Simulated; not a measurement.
# K2Ga2I4, PBE: a self-consistent calculation at fixed positions

Program: an electronic-structure code (development build), plane waves with its own PAW datasets. The cell is a known structure type with other elements put in, then strained and with its atoms displaced. It was generated, and needn't be a real material.

## Input

Lengths are in Å, energies in eV and positions fractional. Keys for the starting density, mixing and convergence are left out.

```yaml
crystal:
  lattice:
    - [-4.262136, 4.498521, 3.854563]
    - [4.320909, -4.457491, 3.875427]
    - [4.308466, 4.503821, -3.806318]
  atoms:
    - { symbol: K, position: [0.231669, 0.229912, 0.987343] }
    - { symbol: K, position: [0.759723, 0.758467, 0.988675] }
    - { symbol: Ga, position: [0.751482, 0.234088, 0.501938] }
    - { symbol: Ga, position: [0.237928, 0.74831, 0.504829] }
    - { symbol: I, position: [0.163978, 0.321643, 0.499365] }
    - { symbol: I, position: [0.318401, 0.836235, 0.16452] }
    - { symbol: I, position: [0.847157, 0.691599, 0.496858] }
    - { symbol: I, position: [0.693336, 0.181069, 0.857725] }
kpoints:
  mp_grid: { grid: [3, 3, 3], shift: [0.5, 0.5, 0.5] }
magnetization:
  spin_polarized: false
scf:
  occupations: { method: fermi_dirac }
  lower_state_search: "off"
hamiltonian:
  pseudopotentials: { kind: paw }
  xc: pbe
basis:
  ecutwfc: 420
```

## Result

- Free energy: -40698.6498 eV per cell, -5087.3312 eV per atom (its zero depends on the PAW datasets)
- Energy extrapolated to zero smearing: -40698.6497 eV per cell
- Valence electrons: 112
- k-points at the start of the run: 14
- Spin: not polarised

Electrons near each atom are the smooth valence density's integral over a sphere (radii in Å: K 1.40, Ga 1.40, I 1.40). The spheres may overlap, only waves up to 11 Å⁻¹ are summed, and the values aren't ionic charges.

| Atom | Electrons |
|---|---|
| K 1 | 7.79 |
| K 2 | 7.80 |
| Ga 3 | 11.78 |
| Ga 4 | 11.82 |
| I 5 | 15.13 |
| I 6 | 15.12 |
| I 7 | 15.15 |
| I 8 | 15.12 |

Long-wave Fourier components of the smooth valence density, as its integral over the cell times exp(-iG·r), in electrons:

| h k l | d, Å | Re | Im |
|---|---|---|---|
| 0 0 1 | 6.261 | -21.4 | 0.10 |
| 1 -1 0 | 6.197 | -21.6 | -0.04 |
| 1 0 0 | 5.895 | 6.99 | -0.09 |
| 0 1 -1 | 5.834 | -1.55 | -0.94 |
| 0 1 0 | 5.802 | 4.42 | -0.16 |
| 1 0 -1 | 5.713 | -0.21 | 1.16 |
| 1 -1 1 | 4.501 | 2.45 | 0.55 |
| 1 -1 -1 | 4.314 | 6.93 | -2.13 |
| 1 1 -1 | 3.865 | 16.0 | -4.70 |
| 1 0 1 | 3.582 | -34.6 | 2.83 |
| 2 -1 0 | 3.537 | 28.4 | -0.80 |
| 0 1 -2 | 3.534 | -30.2 | -1.42 |
| 1 -2 1 | 3.531 | 34.5 | 1.17 |
| 0 1 1 | 3.513 | 31.9 | -3.03 |

This state isn't known to be the ground state.
